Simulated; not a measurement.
# I6Cs2Se, PBE: a self-consistent calculation at fixed positions

Program: an electronic-structure code (development build), plane waves with its own PAW datasets. The cell is a known structure type with other elements put in, then strained and with its atoms displaced. It was generated, and needn't be a real material.

## Input

Lengths are in Å, energies in eV and positions fractional. Keys for the starting density, mixing and convergence are left out.

```yaml
crystal:
  lattice:
    - [-0.105781, 5.669034, 5.635262]
    - [5.586864, -0.03945, 5.568931]
    - [5.594394, 5.610233, -0.04698]
  atoms:
    - { symbol: I, position: [0.759905, 0.254295, 0.263378] }
    - { symbol: I, position: [0.25362, 0.742307, 0.261937] }
    - { symbol: I, position: [0.235859, 0.727187, 0.783153] }
    - { symbol: I, position: [0.74874, 0.214306, 0.780522] }
    - { symbol: I, position: [0.239233, 0.244129, 0.760508] }
    - { symbol: I, position: [0.743589, 0.770636, 0.245746] }
    - { symbol: Cs, position: [0.231419, 0.205232, 0.307655] }
    - { symbol: Cs, position: [0.768979, 0.720207, 0.764998] }
    - { symbol: Se, position: [0.993178, 0.990651, 0.008696] }
kpoints:
  mp_grid: { grid: [3, 3, 3], shift: [0.0, 0.0, 0.5] }
magnetization:
  spin_polarized: false
scf:
  occupations: { method: fermi_dirac }
  lower_state_search: "off"
hamiltonian:
  pseudopotentials: { kind: paw }
  xc: pbe
basis:
  ecutwfc: 420
```

## Result

- Free energy: -61894.0556 eV per cell, -6877.1173 eV per atom (its zero depends on the PAW datasets)
- Energy extrapolated to zero smearing: -61894.0516 eV per cell
- Valence electrons: 136
- k-points at the start of the run: 14
- Spin: not polarised

Electrons near each atom are the smooth valence density's integral over a sphere (radii in Å: I 1.40, Cs 1.40, Se 1.40). The spheres may overlap, only waves up to 11 Å⁻¹ are summed, and the values aren't ionic charges.

| Atom | Electrons |
|---|---|
| I 1 | 15.06 |
| I 2 | 15.07 |
| I 3 | 15.07 |
| I 4 | 15.09 |
| I 5 | 15.08 |
| I 6 | 15.11 |
| Cs 7 | 6.68 |
| Cs 8 | 6.69 |
| Se 9 | 14.80 |

Long-wave Fourier components of the smooth valence density, as its integral over the cell times exp(-iG·r), in electrons:

| h k l | d, Å | Re | Im |
|---|---|---|---|
| 1 0 0 | 6.604 | 18.3 | 0.61 |
| 0 0 1 | 6.514 | 17.6 | -0.97 |
| 0 1 0 | 6.502 | 17.6 | 1.06 |
| 1 1 1 | 6.441 | 11.2 | 0.74 |
| 1 0 1 | 5.659 | 30.4 | 3.95 |
| 0 1 1 | 5.642 | 30.1 | 0.71 |
| 1 1 0 | 5.625 | 29.8 | 4.01 |
| 1 -1 0 | 4.030 | -3.36 | 4.78 |
| 1 0 -1 | 4.024 | -3.42 | 0.61 |
| 2 1 1 | 3.996 | -3.74 | -1.09 |
| 0 1 -1 | 3.983 | -3.84 | 4.55 |
| 1 1 2 | 3.961 | -2.72 | 5.91 |
| 1 2 1 | 3.944 | -3.41 | 8.49 |
| 1 -1 -1 | 3.438 | 8.68 | 0.26 |

This state isn't known to be the ground state.
